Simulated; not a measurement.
# C3H4, Hartree-Fock: a self-consistent calculation at fixed positions

Program: an electronic-structure code (development build), plane waves with its own PAW datasets. The system is an isolated atom, molecule or cluster in a periodic box.

## Input

Lengths are in Å, energies in eV and positions fractional. Keys for the starting density, mixing and convergence are left out.

```yaml
crystal:
  lattice:
    - [13.422594, 0.0, 0.0]
    - [0.0, 10.4294, 0.0]
    - [0.0, 0.0, 11.942407]
  atoms:
    - { symbol: C, position: [0.401837491, 0.495732228, 0.48691839] }
    - { symbol: C, position: [0.498087672, 0.503109665, 0.510214012] }
    - { symbol: C, position: [0.585142902, 0.505562757, 0.523514607] }
    - { symbol: H, position: [0.378496599, 0.450647151, 0.393553765] }
    - { symbol: H, position: [0.350154312, 0.509767229, 0.550833942] }
    - { symbol: H, position: [0.615703207, 0.549352849, 0.606446235] }
    - { symbol: H, position: [0.649845688, 0.48426914, 0.464312729] }
kpoints:
  mp_grid: { grid: [1, 1, 1], shift: [0, 0, 0] }
magnetization:
  spin_polarized: false
scf:
  occupations: { method: fixed }
hamiltonian:
  pseudopotentials: { kind: paw }
  xc: hf
basis:
  ecutwfc: 420
```

## Result

- Free energy: -793.4428 eV per cell, -113.3490 eV per atom (its zero depends on the PAW datasets)
- Valence electrons: 16
- k-points at the start of the run: 1
- Spin: not polarised

Electrons near each atom are the smooth valence density's integral over a sphere (radii in Å: C 1.06, H 0.66). The spheres may overlap, only waves up to 11 Å⁻¹ are summed, and the values aren't ionic charges.

| Atom | Electrons |
|---|---|
| C 1 | 4.55 |
| C 2 | 4.72 |
| C 3 | 4.85 |
| H 4 | 0.67 |
| H 5 | 0.92 |
| H 6 | 0.75 |
| H 7 | 0.77 |

Long-wave Fourier components of the smooth valence density, as its integral over the cell times exp(-iG·r), in electrons:

| h k l | d, Å | Re | Im |
|---|---|---|---|
| 1 0 0 | 13.423 | -13.0 | -0.44 |
| 0 0 1 | 11.942 | -15.0 | 0.56 |
| 0 1 0 | 10.429 | -15.1 | 0.08 |
| 1 0 1 | 8.922 | 11.4 | -0.10 |
| 1 0 -1 | 8.922 | 13.1 | 0.92 |
| 1 1 0 | 8.236 | 11.9 | 0.31 |
| 1 -1 0 | 8.236 | 12.6 | 0.51 |
| 0 1 1 | 7.856 | 13.8 | -0.61 |
| 0 1 -1 | 7.856 | 14.4 | 0.46 |
| 1 1 1 | 6.780 | -10.3 | 0.17 |
| 1 1 -1 | 6.780 | -12.3 | -0.75 |
| 1 -1 1 | 6.780 | -11.2 | 0.04 |
| 1 -1 -1 | 6.780 | -12.4 | -0.98 |
| 2 0 0 | 6.711 | 6.10 | 0.43 |

This state isn't known to be the ground state.
